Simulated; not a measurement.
# O14As4Mg4, a composed functional: a self-consistent calculation at fixed positions

Program: an electronic-structure code (development build), plane waves with its own PAW datasets. The cell is a slab in vacuum. It was generated, and needn't be a real material.

## Input

Lengths are in Å, energies in eV and positions fractional. Keys for the starting density, mixing and convergence are left out.

```yaml
crystal:
  lattice:
    - [5.170927, 0.0, 0.0]
    - [1.079196, -5.019585, 0.0]
    - [0.0, 0.0, 25.32095646]
  atoms:
    - { symbol: O, position: [0.489415, 0.193252, 0.44292818] }
    - { symbol: O, position: [0.345989, 0.383228, 0.61871207] }
    - { symbol: O, position: [0.089758, 0.588987, 0.33569032] }
    - { symbol: O, position: [0.870706, 0.837977, 0.51188071] }
    - { symbol: O, position: [0.397379, 0.960476, 0.34312574] }
    - { symbol: O, position: [0.205845, 0.133359, 0.51713535] }
    - { symbol: O, position: [0.816151, 0.515653, 0.44603383] }
    - { symbol: O, position: [0.686951, 0.691567, 0.62272406] }
    - { symbol: As, position: [0.702556, 0.314813, 0.40948106] }
    - { symbol: As, position: [0.574862, 0.465458, 0.59523997] }
    - { symbol: As, position: [0.210627, 0.783649, 0.37679596] }
    - { symbol: As, position: [0.053398, 0.984321, 0.54617193] }
    - { symbol: O, position: [0.543068, 0.425062, 0.3479613] }
    - { symbol: O, position: [0.391396, 0.61356, 0.5248091] }
    - { symbol: O, position: [0.293324, 0.697521, 0.43664737] }
    - { symbol: O, position: [0.132081, 0.903873, 0.61392947] }
    - { symbol: O, position: [0.963145, 0.036238, 0.38956017] }
    - { symbol: O, position: [0.777863, 0.219207, 0.56575916] }
    - { symbol: Mg, position: [0.547201, 0.904313, 0.49182806] }
    - { symbol: Mg, position: [0.412778, 0.034288, 0.65631947] }
    - { symbol: Mg, position: [0.13256, 0.408356, 0.47914264] }
    - { symbol: Mg, position: [0.016286, 0.573276, 0.66430968] }
kpoints:
  mp_grid: { grid: [4, 4, 1], shift: [0.0, 0.5, 0.0] }
magnetization:
  spin_polarized: false
scf:
  occupations: { method: fermi_dirac, width: 0.055 }
  lower_state_search: "off"
hamiltonian:
  pseudopotentials: { kind: paw }
  xc:
    exchange: { pbe: { weight: 1.0, kappa: 1.045, mu: 0.107 } }
    correlation: lyp
efield:
  axis: 3
  dipole_correction: true
  amplitude: 0.163
basis:
  ecutwfc: 420
```

## Result

- Free energy: -34640.3362 eV per cell, -1574.5607 eV per atom (its zero depends on the PAW datasets)
- Energy extrapolated to zero smearing: -34640.2804 eV per cell
- Valence electrons: 184
- k-points at the start of the run: 8
- Spin: not polarised

Electrons near each atom are the smooth valence density's integral over a sphere (radii in Å: O 0.95, As 1.40, Mg 1.40). The spheres may overlap, only waves up to 11 Å⁻¹ are summed, and the values aren't ionic charges.

| Atom | Electrons |
|---|---|
| O 1 | 5.94 |
| O 2 | 6.17 |
| O 3 | 5.57 |
| O 4 | 6.01 |
| O 5 | 5.53 |
| O 6 | 6.42 |
| O 7 | 5.95 |
| O 8 | 5.95 |
| As 9 | 16.78 |
| As 10 | 17.88 |
| As 11 | 17.41 |
| As 12 | 18.23 |
| O 13 | 5.45 |
| O 14 | 5.61 |
| O 15 | 5.90 |
| O 16 | 5.73 |
| O 17 | 5.89 |
| O 18 | 5.99 |
| Mg 19 | 10.45 |
| Mg 20 | 9.19 |
| Mg 21 | 10.55 |
| Mg 22 | 9.07 |

Long-wave Fourier components of the smooth valence density, as the integral over the cell of the density times exp(-iG·r), in electrons:

| h k l | d, Å | Re | Im |
|---|---|---|---|
| 0 0 1 | 25.321 | -148 | 0.33 |
| 0 0 2 | 12.661 | 64.3 | 0.28 |
| 0 0 3 | 8.440 | 10.4 | -0.96 |
| 0 0 4 | 6.330 | -37.4 | 0.33 |
| 0 0 5 | 5.064 | 19.5 | 1.55 |
| 1 0 0 | 5.055 | -5.10 | -14.8 |
| 0 1 0 | 5.020 | -3.73 | 5.99 |
| 1 0 1 | 4.958 | 0.36 | 8.31 |
| 1 0 -1 | 4.958 | 6.51 | 9.77 |
| 0 1 1 | 4.924 | 1.77 | -2.59 |
| 0 1 -1 | 4.924 | -0.62 | -1.81 |
| 1 0 2 | 4.695 | 4.48 | 4.19 |
| 1 0 -2 | 4.695 | -2.24 | 0.77 |
| 0 1 2 | 4.666 | 5.71 | -5.82 |

This state isn't known to be the ground state.
